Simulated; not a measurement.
# Ta4H4B4, PBE with spin-orbit coupling: a self-consistent calculation at fixed positions

Program: an electronic-structure code (development build), plane waves with its own PAW datasets. The cell is a known structure type with other elements put in, at an estimated volume. It was generated, and needn't be a real material.

## Input

Lengths are in Å, energies in eV and positions fractional. Keys for the starting density, mixing and convergence are left out.

```yaml
crystal:
  lattice:
    - [5.594188, 0.0, 0.0]
    - [0.0, 3.190311, 0.0]
    - [0.0, 0.0, 6.491556]
  atoms:
    - { symbol: Ta, position: [0.021, 0.25, 0.18] }
    - { symbol: Ta, position: [0.479, 0.75, 0.68] }
    - { symbol: Ta, position: [0.521, 0.25, 0.32] }
    - { symbol: Ta, position: [0.979, 0.75, 0.82] }
    - { symbol: H, position: [0.142, 0.25, 0.561] }
    - { symbol: H, position: [0.358, 0.75, 0.061] }
    - { symbol: H, position: [0.642, 0.25, 0.939] }
    - { symbol: H, position: [0.858, 0.75, 0.439] }
    - { symbol: B, position: [0.765, 0.25, 0.623] }
    - { symbol: B, position: [0.735, 0.75, 0.123] }
    - { symbol: B, position: [0.265, 0.25, 0.877] }
    - { symbol: B, position: [0.235, 0.75, 0.377] }
kpoints:
  mp_grid: { grid: [3, 6, 3], shift: [0.0, 0.5, 0.0] }
magnetization:
  noncollinear: true
  spin_orbit: true
scf:
  occupations: { method: fermi_dirac }
hamiltonian:
  pseudopotentials: { kind: paw_fr }
  xc: pbe
basis:
  ecutwfc: 420
```

## Result

- Free energy: -40500.7408 eV per cell, -3375.0617 eV per atom (its zero depends on the PAW datasets)
- Energy extrapolated to zero smearing: -40500.6564 eV per cell
- Valence electrons: 68
- k-points at the start of the run: 12
- Spin: spinor wavefunctions, with every site's spin moment under 0.01 μB

Electrons near each atom are the smooth valence density's integral over a sphere (radii in Å: Ta 1.40, H 0.66, B 1.15). The spheres may overlap, only waves up to 11 Å⁻¹ are summed, and the values aren't ionic charges.

| Atom | Electrons |
|---|---|
| Ta 1 | 11.48 |
| Ta 2 | 11.48 |
| Ta 3 | 11.48 |
| Ta 4 | 11.48 |
| H 5 | 0.49 |
| H 6 | 0.49 |
| H 7 | 0.49 |
| H 8 | 0.49 |
| B 9 | 2.95 |
| B 10 | 2.95 |
| B 11 | 2.95 |
| B 12 | 2.95 |

Long-wave Fourier components of the smooth valence density, as its integral over the cell times exp(-iG·r), in electrons:

| h k l | d, Å | Re | Im |
|---|---|---|---|
| 1 0 1 | 4.238 | 13.0 | 0.00 |
| 1 0 -1 | 4.238 | 13.0 | 0.00 |
| 0 0 2 | 3.246 | -16.4 | 0.00 |
| 0 1 1 | 2.863 | -17.9 | 0.00 |
| 0 1 -1 | 2.863 | 17.9 | 0.00 |
| 1 0 2 | 2.807 | 1.53 | 0.00 |
| 1 0 -2 | 2.807 | -1.53 | 0.00 |
| 2 0 0 | 2.797 | 17.6 | 0.00 |
| 2 0 1 | 2.569 | -4.86 | 0.00 |
| 2 0 -1 | 2.569 | 4.86 | 0.00 |
| 1 1 1 | 2.549 | -2.62 | 0.00 |
| 1 1 -1 | 2.549 | -2.62 | 0.00 |
| 1 -1 1 | 2.549 | 2.62 | 0.00 |
| 1 -1 -1 | 2.549 | 2.62 | 0.00 |

This state isn't known to be the ground state.
